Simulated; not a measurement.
# C2H8N4O2, PBE: a self-consistent calculation at fixed positions

Program: an electronic-structure code (development build), plane waves with its own PAW datasets. The cell is a slab in vacuum. It was generated, and needn't be a real material.

## Input

Lengths are in Å, energies in eV and positions fractional. Keys for the starting density, mixing and convergence are left out.

```yaml
crystal:
  lattice:
    - [5.743612, 0.0, 0.0]
    - [0.223164, -5.695143, 0.0]
    - [0.0, 0.0, 12.898036]
  atoms:
    - { symbol: C, position: [0.507975, 0.991824, 0.033648] }
    - { symbol: C, position: [0.012289, 0.491925, 0.163351] }
    - { symbol: H, position: [0.748908, 0.238418, 0.017191] }
    - { symbol: H, position: [0.750493, 0.751683, 0.178314] }
    - { symbol: H, position: [0.249523, 0.730232, 0.020967] }
    - { symbol: H, position: [0.249299, 0.23849, 0.182222] }
    - { symbol: H, position: [0.659732, 0.132004, 0.27197] }
    - { symbol: H, position: [0.864537, 0.639639, 0.3045] }
    - { symbol: H, position: [0.35467, 0.842746, 0.27808] }
    - { symbol: H, position: [0.143907, 0.354682, 0.306284] }
    - { symbol: "N", position: [0.630613, 0.151151, 0.349707] }
    - { symbol: "N", position: [0.854179, 0.63382, 0.222846] }
    - { symbol: "N", position: [0.366068, 0.850119, 0.351753] }
    - { symbol: "N", position: [0.156723, 0.354086, 0.219348] }
    - { symbol: O, position: [0.505177, 0.989781, 0.140473] }
    - { symbol: O, position: [0.004989, 0.507991, 0.070218] }
kpoints:
  mp_grid: { grid: [3, 3, 1], shift: [0.0, 0.0, 0.0] }
magnetization:
  spin_polarized: false
scf:
  occupations: { method: fermi_dirac }
  lower_state_search: "off"
hamiltonian:
  pseudopotentials: { kind: paw }
  xc: pbe
basis:
  ecutwfc: 420
```

## Result

- Free energy: -3284.1422 eV per cell, -205.2589 eV per atom (its zero depends on the PAW datasets)
- Energy extrapolated to zero smearing: -3284.0873 eV per cell
- Valence electrons: 48
- k-points at the start of the run: 5
- Spin: not polarised

Electrons near each atom are the smooth valence density's integral over a sphere (radii in Å: C 1.06, H 0.66, N 1.02, O 0.95). The spheres may overlap, only waves up to 11 Å⁻¹ are summed, and the values aren't ionic charges.

| Atom | Electrons |
|---|---|
| C 1 | 3.61 |
| C 2 | 5.71 |
| H 3 | 0.41 |
| H 4 | 0.88 |
| H 5 | 0.39 |
| H 6 | 1.06 |
| H 7 | 0.97 |
| H 8 | 0.87 |
| H 9 | 1.10 |
| H 10 | 0.76 |
| N 11 | 4.49 |
| N 12 | 5.44 |
| N 13 | 4.56 |
| N 14 | 5.59 |
| O 15 | 5.68 |
| O 16 | 5.97 |

Long-wave Fourier components of the smooth valence density, as its integral over the cell times exp(-iG·r), in electrons:

| h k l | d, Å | Re | Im |
|---|---|---|---|
| 0 0 1 | 12.898 | 12.5 | -34.2 |
| 0 0 2 | 6.449 | -9.45 | -8.83 |
| 1 0 0 | 5.739 | -0.86 | -0.26 |
| 0 1 0 | 5.695 | -0.43 | 0.47 |
| 1 0 1 | 5.244 | 4.13 | -0.39 |
| 1 0 -1 | 5.244 | 4.68 | 0.45 |
| 0 1 1 | 5.210 | -3.91 | 1.85 |
| 0 1 -1 | 5.210 | -4.19 | -1.11 |
| 0 0 3 | 4.299 | 1.35 | -2.91 |
| 1 0 2 | 4.287 | -2.59 | -6.98 |
| 1 0 -2 | 4.287 | -2.27 | 7.25 |
| 0 1 2 | 4.269 | 3.22 | 7.04 |
| 0 1 -2 | 4.269 | 2.73 | -6.11 |
| 1 1 0 | 4.124 | -23.1 | 0.41 |

This state isn't known to be the ground state.
